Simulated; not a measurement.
# Hg2F2, a composed functional: a self-consistent calculation at fixed positions

Program: an electronic-structure code (development build), plane waves with its own PAW datasets. The cell is a known structure type with other elements put in, at an estimated volume. It was generated, and needn't be a real material.

## Input

Lengths are in Å, energies in eV and positions fractional. Keys for the starting density, mixing and convergence are left out.

```yaml
crystal:
  lattice:
    - [3.613672, 0.0, 0.0]
    - [1.806836, -5.094788, 0.0]
    - [0.0, 0.0, -4.14129]
  atoms:
    - { symbol: Hg, position: [0.392, 0.216, 0.75] }
    - { symbol: Hg, position: [0.608, 0.784, 0.25] }
    - { symbol: F, position: [0.1333, 0.7334, 0.75] }
    - { symbol: F, position: [0.8667, 0.2666, 0.25] }
kpoints:
  mp_grid: { grid: [3, 2, 3], shift: [0, 0, 0] }
magnetization:
  spin_polarized: false
scf:
  occupations: { method: fermi_dirac }
hamiltonian:
  pseudopotentials: { kind: paw }
  xc:
    exchange: pbe
    correlation: pbe
    exx: { coeff: 0.175, omega: 0.218 }
basis:
  ecutwfc: 420
```

## Result

The hybrid ran on the mesh above. Its free energy and density were then corrected to a 5×4×4 mesh, by adding the change that a PBE run showed between the two meshes.

- Free energy: -29245.4732 eV per cell, -7311.3683 eV per atom (its zero depends on the PAW datasets)
- Valence electrons: 54
- k-points at the start of the run: 8
- Spin: not polarised

Electrons near each atom are the smooth valence density's integral over a sphere (radii in Å: Hg 1.40, F 0.96). The spheres may overlap, only waves up to 11 Å⁻¹ are summed, and the values aren't ionic charges.

| Atom | Electrons |
|---|---|
| Hg 1 | 18.28 |
| Hg 2 | 18.28 |
| F 3 | 6.62 |
| F 4 | 6.62 |

Long-wave Fourier components of the smooth valence density, as its integral over the cell times exp(-iG·r), in electrons:

| h k l | d, Å | Re | Im |
|---|---|---|---|
| 0 1 0 | 5.095 | 5.82 | 0.00 |
| 1 0 0 | 3.406 | -13.5 | 0.00 |
| 1 1 0 | 3.406 | -13.6 | 0.00 |
| 0 1 1 | 3.214 | 14.3 | 0.00 |
| 0 1 -1 | 3.214 | -14.3 | 0.00 |
| 1 0 1 | 2.631 | 21.5 | 0.00 |
| 1 0 -1 | 2.631 | -21.5 | 0.00 |
| 1 1 1 | 2.631 | -21.5 | 0.00 |
| 1 1 -1 | 2.631 | 21.5 | 0.00 |
| 0 2 0 | 2.547 | -29.2 | 0.00 |
| 1 2 0 | 2.475 | 1.40 | 0.00 |
| 1 -1 0 | 2.475 | 1.40 | 0.00 |
| 0 2 1 | 2.170 | 9.19 | 0.00 |
| 0 2 -1 | 2.170 | -9.19 | 0.00 |

This state isn't known to be the ground state.
